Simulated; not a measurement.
# Au2LuSi2, a composed functional: a self-consistent calculation at fixed positions

Program: an electronic-structure code (development build), plane waves with its own PAW datasets. The cell is a known structure type with other elements put in, at an estimated volume. It was generated, and needn't be a real material.

## Input

Lengths are in Å, energies in eV and positions fractional. Keys for the starting density, mixing and convergence are left out.

```yaml
crystal:
  lattice:
    - [0.0, 4.249204, 0.0]
    - [4.249204, 0.0, 0.0]
    - [2.124602, 2.124602, -4.937172]
  atoms:
    - { symbol: Au, position: [0.75, 0.25, 0.5] }
    - { symbol: Au, position: [0.25, 0.75, 0.5] }
    - { symbol: Lu, position: [0.0, 0.0, 0.0] }
    - { symbol: Si, position: [0.375, 0.375, 0.25] }
    - { symbol: Si, position: [0.625, 0.625, 0.75] }
kpoints:
  mp_grid: { grid: [3, 3, 2], shift: [0, 0, 0] }
magnetization:
  spin_polarized: false
scf:
  occupations: { method: fermi_dirac }
hamiltonian:
  pseudopotentials: { kind: paw }
  xc:
    exchange: pbe
    correlation: pbe
    exx: { coeff: 0.413, omega: 0.256 }
basis:
  ecutwfc: 420
```

## Result

The hybrid ran on the mesh above. Its free energy and density were then corrected to a 5×5×4 mesh, by adding the change that a PBE run showed between the two meshes.

- Free energy: -42316.0422 eV per cell, -8463.2084 eV per atom (its zero depends on the PAW datasets)
- Valence electrons: 71
- k-points at the start of the run: 8
- Spin: not polarised

Electrons near each atom are the smooth valence density's integral over a sphere (radii in Å: Au 1.40, Lu 1.40, Si 1.40). The spheres may overlap, only waves up to 11 Å⁻¹ are summed, and the values aren't ionic charges.

| Atom | Electrons |
|---|---|
| Au 1 | 18.25 |
| Au 2 | 18.25 |
| Lu 3 | 22.67 |
| Si 4 | 3.70 |
| Si 5 | 3.70 |

Long-wave Fourier components of the smooth valence density, as its integral over the cell times exp(-iG·r), in electrons:

| h k l | d, Å | Re | Im |
|---|---|---|---|
| 0 0 1 | 4.937 | -10.2 | 0.00 |
| 0 1 0 | 3.903 | 16.8 | 0.00 |
| 0 1 1 | 3.903 | 16.8 | 0.00 |
| 1 0 0 | 3.903 | 16.8 | 0.00 |
| 1 0 1 | 3.903 | 16.8 | 0.00 |
| 1 1 1 | 3.005 | -4.33 | 0.00 |
| 1 -1 0 | 3.005 | -4.33 | 0.00 |
| 0 1 2 | 2.602 | 16.4 | 0.00 |
| 0 1 -1 | 2.602 | 16.4 | 0.00 |
| 1 0 2 | 2.602 | 16.4 | 0.00 |
| 1 0 -1 | 2.602 | 16.4 | 0.00 |
| 1 1 0 | 2.567 | 35.5 | 0.00 |
| 1 1 2 | 2.567 | 35.5 | 0.00 |
| 1 -1 1 | 2.567 | 35.5 | 0.00 |

This state isn't known to be the ground state.
